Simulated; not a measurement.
# Cu3TiS4, a composed functional: a self-consistent calculation at fixed positions

Program: an electronic-structure code (development build), plane waves with its own PAW datasets. The cell is a known structure type with other elements put in, then strained and with its atoms displaced. It was generated, and needn't be a real material.

## Input

Lengths are in Å, energies in eV and positions fractional. Keys for the starting density, mixing and convergence are left out.

```yaml
crystal:
  lattice:
    - [5.531263, -0.073396, 0.018356]
    - [-0.073396, 5.405055, -0.03804]
    - [0.018356, -0.03804, 5.303209]
  atoms:
    - { symbol: Cu, position: [0.499234, 0.997069, 0.008035] }
    - { symbol: Cu, position: [0.999426, 0.514832, 0.997231] }
    - { symbol: Cu, position: [0.023409, 0.992888, 0.495332] }
    - { symbol: Ti, position: [0.002722, 0.986324, 0.00151] }
    - { symbol: S, position: [0.237476, 0.245609, 0.234384] }
    - { symbol: S, position: [0.253538, 0.75596, 0.76327] }
    - { symbol: S, position: [0.7479, 0.759837, 0.250569] }
    - { symbol: S, position: [0.756212, 0.241051, 0.744902] }
kpoints:
  mp_grid: { grid: [2, 2, 3], shift: [0, 0, 0] }
magnetization:
  spin_polarized: false
scf:
  occupations: { method: fermi_dirac }
hamiltonian:
  pseudopotentials: { kind: paw }
  xc:
    exchange: pbe
    correlation: pbe
    exx: { coeff: 0.39, omega: 0.203 }
basis:
  ecutwfc: 420
```

## Result

The hybrid ran on the mesh above. Its free energy and density were then corrected to a 3×4×4 mesh, by adding the change that a PBE run showed between the two meshes.

- Free energy: -25986.6858 eV per cell, -3248.3357 eV per atom (its zero depends on the PAW datasets)
- Valence electrons: 93
- k-points at the start of the run: 8
- Spin: not polarised

Electrons near each atom are the smooth valence density's integral over a sphere (radii in Å: Cu 1.40, Ti 1.40, S 1.32). The spheres may overlap, only waves up to 11 Å⁻¹ are summed, and the values aren't ionic charges.

| Atom | Electrons |
|---|---|
| Cu 1 | 18.85 |
| Cu 2 | 18.83 |
| Cu 3 | 18.88 |
| Ti 4 | 11.41 |
| S 5 | 5.48 |
| S 6 | 5.49 |
| S 7 | 5.44 |
| S 8 | 5.34 |

Long-wave Fourier components of the smooth valence density, as its integral over the cell times exp(-iG·r), in electrons:

| h k l | d, Å | Re | Im |
|---|---|---|---|
| 1 0 0 | 5.530 | 27.5 | -2.71 |
| 0 1 0 | 5.403 | 28.1 | 3.53 |
| 0 0 1 | 5.303 | 27.7 | -1.16 |
| 1 -1 0 | 3.917 | -7.68 | -4.56 |
| 1 0 1 | 3.840 | -7.29 | 1.72 |
| 1 0 -1 | 3.815 | -7.21 | 1.03 |
| 1 1 0 | 3.814 | -7.44 | -0.35 |
| 0 1 -1 | 3.812 | -7.42 | 3.50 |
| 0 1 1 | 3.758 | -7.34 | 0.23 |
| 1 -1 1 | 3.173 | -36.8 | -10.6 |
| 1 -1 -1 | 3.129 | -36.8 | 12.0 |
| 1 1 -1 | 3.104 | -37.0 | -8.01 |
| 1 1 1 | 3.088 | -37.1 | 13.9 |
| 2 0 0 | 2.765 | 39.5 | -4.23 |

This state isn't known to be the ground state.
